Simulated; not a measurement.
# COF2H2, r2SCAN: a self-consistent calculation at fixed positions

Program: an electronic-structure code (development build), plane waves with its own PAW datasets. The system is an isolated atom, molecule or cluster in a periodic box.

## Input

Lengths are in Å, energies in eV and positions fractional. Keys for the starting density, mixing and convergence are left out.

```yaml
crystal:
  lattice:
    - [13.727357, 0.0, 0.0]
    - [0.0, 13.642873, 0.0]
    - [0.0, 0.0, 14.537859]
  atoms:
    - { symbol: C, position: [0.512049363, 0.488724676, 0.528090888] }
    - { symbol: O, position: [0.477943245, 0.564755867, 0.468026593] }
    - { symbol: F, position: [0.567434526, 0.520129529, 0.591550543] }
    - { symbol: H, position: [0.4505429, 0.449145934, 0.551452281] }
    - { symbol: H, position: [0.550355628, 0.435244133, 0.485600499] }
    - { symbol: F, position: [0.432565474, 0.526566742, 0.408449457] }
kpoints:
  mp_grid: { grid: [1, 1, 1], shift: [0.0, 0.0, 0.0] }
magnetization:
  spin_polarized: false
scf:
  occupations: { method: fermi_dirac }
  lower_state_search: "off"
hamiltonian:
  pseudopotentials: { kind: paw }
  xc: r2scan
basis:
  ecutwfc: 500
```

## Result

- Free energy: -2464.6198 eV per cell, -410.7700 eV per atom (its zero depends on the PAW datasets)
- Energy extrapolated to zero smearing: -2464.6198 eV per cell
- Valence electrons: 26
- k-points at the start of the run: 1
- Spin: not polarised

Electrons near each atom are the smooth valence density's integral over a sphere (radii in Å: C 1.06, O 0.95, F 0.96, H 0.66). The spheres may overlap, only waves up to 11 Å⁻¹ are summed, and the values aren't ionic charges.

| Atom | Electrons |
|---|---|
| C 1 | 5.47 |
| O 2 | 6.44 |
| F 3 | 6.96 |
| H 4 | 0.95 |
| H 5 | 0.91 |
| F 6 | 7.23 |

Long-wave Fourier components of the smooth valence density, as its integral over the cell times exp(-iG·r), in electrons:

| h k l | d, Å | Re | Im |
|---|---|---|---|
| 0 0 1 | 14.538 | -23.1 | -0.29 |
| 1 0 0 | 13.727 | -24.2 | -0.51 |
| 0 1 0 | 13.643 | -24.8 | 3.51 |
| 1 0 1 | 9.981 | 18.3 | 0.78 |
| 1 0 -1 | 9.981 | 24.7 | 0.18 |
| 0 1 1 | 9.948 | 22.7 | -2.93 |
| 0 1 -1 | 9.948 | 21.2 | -3.30 |
| 1 1 0 | 9.677 | 23.4 | -2.86 |
| 1 -1 0 | 9.677 | 22.5 | 3.71 |
| 1 1 1 | 8.055 | -18.5 | 1.79 |
| 1 1 -1 | 8.055 | -23.3 | 3.25 |
| 1 -1 1 | 8.055 | -16.2 | -2.99 |
| 1 -1 -1 | 8.055 | -23.8 | -3.68 |
| 0 0 2 | 7.269 | 15.6 | 0.61 |

This state isn't known to be the ground state.
